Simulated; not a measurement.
# Ag8O4W8, r2SCAN: a self-consistent calculation at fixed positions

Program: an electronic-structure code (development build), plane waves with its own PAW datasets. The cell is disordered. It was generated, and needn't be a real material.

## Input

Lengths are in Å, energies in eV and positions fractional. Keys for the starting density, mixing and convergence are left out.

```yaml
crystal:
  lattice:
    - [7.530199, -1.611338, 0.334595]
    - [-0.447581, 5.921884, 0.691878]
    - [-0.188408, 0.362625, 8.239935]
  atoms:
    - { symbol: Ag, position: [0.144422, 0.110595, 0.640446] }
    - { symbol: Ag, position: [0.599899, 0.192214, 0.104205] }
    - { symbol: Ag, position: [0.24818, 0.826963, 0.449326] }
    - { symbol: Ag, position: [0.732128, 0.46881, 0.329365] }
    - { symbol: Ag, position: [0.350899, 0.286436, 0.310245] }
    - { symbol: Ag, position: [0.326225, 0.347322, 0.98382] }
    - { symbol: Ag, position: [0.985563, 0.214512, 0.901489] }
    - { symbol: Ag, position: [0.988011, 0.547488, 0.08849] }
    - { symbol: O, position: [0.991104, 0.547915, 0.451545] }
    - { symbol: O, position: [0.4328, 0.984557, 0.640838] }
    - { symbol: O, position: [0.978981, 0.359454, 0.636544] }
    - { symbol: O, position: [0.959004, 0.726787, 0.592976] }
    - { symbol: W, position: [0.764545, 0.992647, 0.677724] }
    - { symbol: W, position: [0.972984, 0.179688, 0.348457] }
    - { symbol: W, position: [0.726088, 0.810604, 0.055791] }
    - { symbol: W, position: [0.49591, 0.402825, 0.601889] }
    - { symbol: W, position: [0.347272, 0.739235, 0.141212] }
    - { symbol: W, position: [0.77369, 0.519933, 0.822377] }
    - { symbol: W, position: [0.611222, 0.856617, 0.381061] }
    - { symbol: W, position: [0.198513, 0.686834, 0.791153] }
kpoints:
  mp_grid: { grid: [3, 3, 3], shift: [0.0, 0.5, 0.5] }
magnetization:
  spin_polarized: false
scf:
  occupations: { method: fermi_dirac }
  lower_state_search: "off"
hamiltonian:
  pseudopotentials: { kind: paw }
  xc: r2scan
basis:
  ecutwfc: 500
```

## Result

- Free energy: -146246.8780 eV per cell, -7312.3439 eV per atom (its zero depends on the PAW datasets)
- Energy extrapolated to zero smearing: -146246.5683 eV per cell
- Valence electrons: 288
- k-points at the start of the run: 14
- Spin: not polarised

Electrons near each atom are the smooth valence density's integral over a sphere (radii in Å: Ag 1.40, O 0.95, W 1.40). The spheres may overlap, only waves up to 11 Å⁻¹ are summed, and the values aren't ionic charges.

| Atom | Electrons |
|---|---|
| Ag 1 | 18.30 |
| Ag 2 | 18.25 |
| Ag 3 | 18.24 |
| Ag 4 | 18.29 |
| Ag 5 | 18.22 |
| Ag 6 | 18.13 |
| Ag 7 | 18.34 |
| Ag 8 | 18.31 |
| O 9 | 5.50 |
| O 10 | 5.52 |
| O 11 | 5.54 |
| O 12 | 5.50 |
| W 13 | 11.99 |
| W 14 | 11.99 |
| W 15 | 12.09 |
| W 16 | 12.02 |
| W 17 | 12.07 |
| W 18 | 12.11 |
| W 19 | 12.17 |
| W 20 | 11.98 |

Long-wave Fourier components of the smooth valence density, as its integral over the cell times exp(-iG·r), in electrons:

| h k l | d, Å | Re | Im |
|---|---|---|---|
| 0 0 1 | 8.128 | -3.03 | -12.5 |
| 1 0 0 | 7.397 | 11.1 | -5.56 |
| 0 1 0 | 5.664 | -17.9 | -26.1 |
| 1 0 1 | 5.639 | 9.94 | 41.8 |
| 1 0 -1 | 5.317 | -6.68 | -18.1 |
| 1 -1 0 | 5.267 | -4.92 | -6.96 |
| 0 1 1 | 5.071 | -23.2 | 0.93 |
| 1 -1 -1 | 4.676 | 4.92 | 3.71 |
| 0 1 -1 | 4.314 | -23.9 | -28.2 |
| 1 -1 1 | 4.202 | -16.9 | 32.0 |
| 0 0 2 | 4.064 | 10.4 | -6.46 |
| 1 1 0 | 3.989 | -11.6 | -8.98 |
| 1 1 1 | 3.818 | -9.93 | 37.6 |
| 2 0 0 | 3.699 | -11.8 | 6.13 |

This state isn't known to be the ground state.
